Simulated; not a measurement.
# S5ErTl2In2, PBE: a self-consistent calculation at fixed positions

Program: an electronic-structure code (development build), plane waves with its own PAW datasets. The cell is a stack of two films. It was generated, and needn't be a real material.

## Input

Lengths are in Å, energies in eV and positions fractional. Keys for the starting density, mixing and convergence are left out.

```yaml
crystal:
  lattice:
    - [3.634751, -0.04724, 0.039637]
    - [1.776464, 3.239465, -0.01592]
    - [0.200304, -0.208544, 19.314338]
  atoms:
    - { symbol: S, position: [0.593468, 0.60228, 0.11723] }
    - { symbol: Er, position: [0.918966, 0.929226, 0.039732] }
    - { symbol: Tl, position: [0.55642, 0.462084, 0.644699] }
    - { symbol: S, position: [0.915024, 0.793389, 0.512195] }
    - { symbol: S, position: [0.911722, 0.784691, 0.774622] }
    - { symbol: S, position: [0.548828, 0.470766, 0.383591] }
    - { symbol: S, position: [0.58046, 0.454641, 0.907675] }
    - { symbol: Tl, position: [0.921489, 0.771631, 0.252715] }
    - { symbol: In, position: [0.241333, 0.122625, 0.447136] }
    - { symbol: In, position: [0.226459, 0.121205, 0.839709] }
kpoints:
  mp_grid: { grid: [6, 6, 1], shift: [0.0, 0.0, 0.5] }
magnetization:
  spin_polarized: false
scf:
  occupations: { method: fermi_dirac }
  lower_state_search: "off"
hamiltonian:
  pseudopotentials: { kind: paw }
  xc: pbe
basis:
  ecutwfc: 420
```

## Result

- Free energy: -50686.0876 eV per cell, -5068.6088 eV per atom (its zero depends on the PAW datasets)
- Energy extrapolated to zero smearing: -50685.7903 eV per cell
- Valence electrons: 104
- k-points at the start of the run: 20
- Spin: not polarised

Electrons near each atom are the smooth valence density's integral over a sphere (radii in Å: S 1.32, Er 1.40, Tl 1.40, In 1.40). The spheres may overlap, only waves up to 11 Å⁻¹ are summed, and the values aren't ionic charges.

| Atom | Electrons |
|---|---|
| S 1 | 5.44 |
| Er 2 | 20.11 |
| Tl 3 | 11.15 |
| S 4 | 5.47 |
| S 5 | 5.48 |
| S 6 | 5.49 |
| S 7 | 5.47 |
| Tl 8 | 11.15 |
| In 9 | 11.78 |
| In 10 | 11.71 |

Long-wave Fourier components of the smooth valence density, as its integral over the cell times exp(-iG·r), in electrons:

| h k l | d, Å | Re | Im |
|---|---|---|---|
| 0 0 1 | 19.308 | 7.65 | 0.18 |
| 0 0 2 | 9.654 | 11.2 | 3.11 |
| 0 0 3 | 6.436 | -0.42 | -12.7 |
| 0 0 4 | 4.827 | 3.02 | -9.98 |
| 0 0 5 | 3.861 | 5.05 | -41.7 |
| 0 1 0 | 3.262 | 12.2 | 7.46 |
| 0 1 -1 | 3.228 | 1.30 | 12.6 |
| 0 0 6 | 3.218 | -0.65 | -3.48 |
| 1 0 0 | 3.209 | 11.6 | 4.82 |
| 0 1 1 | 3.205 | 24.0 | 3.87 |
| 1 0 1 | 3.180 | 19.6 | -0.16 |
| 1 0 -1 | 3.151 | 6.49 | 18.7 |
| 1 1 0 | 3.141 | 8.72 | 7.72 |
| 0 1 -2 | 3.110 | 1.15 | -9.03 |

This state isn't known to be the ground state.
